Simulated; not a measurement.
# Cd4P6Cl2, a composed functional: a self-consistent calculation at fixed positions

Program: an electronic-structure code (development build), plane waves with its own PAW datasets. The cell is a known structure type with other elements put in, then strained and with its atoms displaced. It was generated, and needn't be a real material.

## Input

Lengths are in Å, energies in eV and positions fractional. Keys for the starting density, mixing and convergence are left out.

```yaml
crystal:
  lattice:
    - [3.797264, 4.297913, -0.094247]
    - [4.003188, -4.480929, -0.041869]
    - [1.425896, 0.012198, -7.543137]
  atoms:
    - { symbol: Cd, position: [0.15953, 0.870017, 0.986838] }
    - { symbol: Cd, position: [0.864545, 0.140771, 0.500695] }
    - { symbol: Cd, position: [0.645306, 0.338611, 0.920728] }
    - { symbol: Cd, position: [0.352299, 0.649092, 0.440131] }
    - { symbol: P, position: [0.155993, 0.080474, 0.697048] }
    - { symbol: P, position: [0.067995, 0.148674, 0.178401] }
    - { symbol: P, position: [0.033469, 0.453862, 0.982818] }
    - { symbol: P, position: [0.455216, 0.061046, 0.494815] }
    - { symbol: P, position: [0.406197, 0.344409, 0.188746] }
    - { symbol: P, position: [0.321565, 0.405213, 0.718958] }
    - { symbol: Cl, position: [0.615762, 0.89117, 0.924862] }
    - { symbol: Cl, position: [0.885728, 0.632148, 0.427843] }
kpoints:
  mp_grid: { grid: [3, 3, 3], shift: [0.0, 0.5, 0.0] }
magnetization:
  spin_polarized: false
scf:
  occupations: { method: gaussian, width: 0.0241 }
  lower_state_search: "off"
hamiltonian:
  pseudopotentials: { kind: paw }
  xc:
    exchange: { pbe: { weight: 1.0, kappa: 0.732, mu: 0.2733 } }
    correlation: lyp
basis:
  ecutwfc: 420
```

## Result

- Free energy: -39937.4586 eV per cell, -3328.1216 eV per atom (its zero depends on the PAW datasets)
- Energy extrapolated to zero smearing: -39937.4586 eV per cell
- Valence electrons: 124
- k-points at the start of the run: 14
- Spin: not polarised

Electrons near each atom are the smooth valence density's integral over a sphere (radii in Å: Cd 1.40, P 1.39, Cl 1.28). The spheres may overlap, only waves up to 11 Å⁻¹ are summed, and the values aren't ionic charges.

| Atom | Electrons |
|---|---|
| Cd 1 | 18.93 |
| Cd 2 | 18.91 |
| Cd 3 | 19.00 |
| Cd 4 | 18.78 |
| P 5 | 5.04 |
| P 6 | 4.82 |
| P 7 | 4.66 |
| P 8 | 4.67 |
| P 9 | 4.62 |
| P 10 | 4.77 |
| Cl 11 | 6.24 |
| Cl 12 | 6.20 |

Long-wave Fourier components of the smooth valence density, as its integral over the cell times exp(-iG·r), in electrons:

| h k l | d, Å | Re | Im |
|---|---|---|---|
| 0 0 1 | 7.517 | 0.10 | 4.47 |
| 0 1 0 | 5.901 | 4.25 | -6.21 |
| 1 0 0 | 5.625 | 0.56 | -5.87 |
| 0 1 1 | 5.017 | 12.2 | 1.98 |
| 1 0 1 | 4.889 | -10.1 | -5.55 |
| 1 -1 0 | 4.386 | -12.1 | 0.54 |
| 0 1 -1 | 4.339 | -6.43 | -4.65 |
| 1 0 -1 | 4.197 | 4.81 | 1.12 |
| 1 1 0 | 3.816 | 47.0 | -1.09 |
| 1 -1 1 | 3.809 | 7.39 | -46.5 |
| 1 -1 -1 | 3.767 | -11.1 | -43.2 |
| 0 0 2 | 3.758 | 52.4 | 27.1 |
| 1 1 1 | 3.722 | -1.18 | 0.67 |
| 0 1 2 | 3.407 | 1.31 | -3.85 |

This state isn't known to be the ground state.
